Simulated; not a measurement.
# Ta4Sb8Rh4, a composed functional: a self-consistent calculation at fixed positions

Program: an electronic-structure code (development build), plane waves with its own PAW datasets. The cell is a known structure type with other elements put in, at an estimated volume. It was generated, and needn't be a real material.

## Input

Lengths are in Å, energies in eV and positions fractional. Keys for the starting density, mixing and convergence are left out.

```yaml
crystal:
  lattice:
    - [7.883369, 0.0, 0.0]
    - [0.0, 6.058157, 0.0]
    - [-3.397099, 0.0, 6.728316]
  atoms:
    - { symbol: Ta, position: [0.4904, 0.4846, 0.1994] }
    - { symbol: Ta, position: [0.5096, 0.9846, 0.3006] }
    - { symbol: Ta, position: [0.5096, 0.5154, 0.8006] }
    - { symbol: Ta, position: [0.4904, 0.0154, 0.6994] }
    - { symbol: Sb, position: [0.1804, 0.7501, 0.091] }
    - { symbol: Sb, position: [0.8196, 0.2501, 0.409] }
    - { symbol: Sb, position: [0.8196, 0.2499, 0.909] }
    - { symbol: Sb, position: [0.1804, 0.7499, 0.591] }
    - { symbol: Sb, position: [0.7276, 0.7431, 0.6378] }
    - { symbol: Sb, position: [0.2724, 0.2431, 0.8622] }
    - { symbol: Sb, position: [0.2724, 0.2569, 0.3622] }
    - { symbol: Sb, position: [0.7276, 0.7569, 0.1378] }
    - { symbol: Rh, position: [0.3985, 0.6526, 0.4442] }
    - { symbol: Rh, position: [0.6015, 0.1526, 0.0558] }
    - { symbol: Rh, position: [0.6015, 0.3474, 0.5558] }
    - { symbol: Rh, position: [0.3985, 0.8474, 0.9442] }
kpoints:
  mp_grid: { grid: [3, 3, 3], shift: [0.0, 0.5, 0.0] }
magnetization:
  spin_polarized: false
scf:
  occupations: { method: gaussian, width: 0.0557 }
  lower_state_search: "off"
hamiltonian:
  pseudopotentials: { kind: paw }
  xc: { exchange: { b88: 0.9, rpbe: 0.1 }, correlation: lyp }
basis:
  ecutwfc: 420
```

## Result

- Free energy: -117469.3246 eV per cell, -7341.8328 eV per atom (its zero depends on the PAW datasets)
- Energy extrapolated to zero smearing: -117469.3133 eV per cell
- Valence electrons: 240
- k-points at the start of the run: 10
- Spin: not polarised

Electrons near each atom are the smooth valence density's integral over a sphere (radii in Å: Ta 1.40, Sb 1.40, Rh 1.40). The spheres may overlap, only waves up to 11 Å⁻¹ are summed, and the values aren't ionic charges.

| Atom | Electrons |
|---|---|
| Ta 1 | 11.73 |
| Ta 2 | 11.73 |
| Ta 3 | 11.73 |
| Ta 4 | 11.73 |
| Sb 5 | 13.44 |
| Sb 6 | 13.44 |
| Sb 7 | 13.44 |
| Sb 8 | 13.44 |
| Sb 9 | 13.55 |
| Sb 10 | 13.55 |
| Sb 11 | 13.55 |
| Sb 12 | 13.55 |
| Rh 13 | 17.35 |
| Rh 14 | 17.35 |
| Rh 15 | 17.35 |
| Rh 16 | 17.35 |

Long-wave Fourier components of the smooth valence density, as its integral over the cell times exp(-iG·r), in electrons:

| h k l | d, Å | Re | Im |
|---|---|---|---|
| 1 0 0 | 7.037 | -79.8 | 0.00 |
| 1 1 0 | 4.591 | 22.9 | 0.00 |
| 1 -1 0 | 4.591 | -22.9 | 0.00 |
| 0 1 1 | 4.502 | 19.1 | 0.00 |
| 0 1 -1 | 4.502 | 19.1 | 0.00 |
| 1 1 -1 | 4.450 | -22.2 | 0.00 |
| 1 -1 -1 | 4.450 | -22.2 | 0.00 |
| 1 0 -2 | 3.767 | -20.4 | 0.00 |
| 2 0 0 | 3.519 | -19.0 | 0.00 |
| 0 0 2 | 3.364 | 21.7 | 0.00 |
| 1 1 1 | 3.360 | -2.72 | 0.00 |
| 1 -1 1 | 3.360 | -2.72 | 0.00 |
| 2 1 -1 | 3.296 | 9.63 | 0.00 |
| 2 -1 -1 | 3.296 | 9.63 | 0.00 |

This state isn't known to be the ground state.
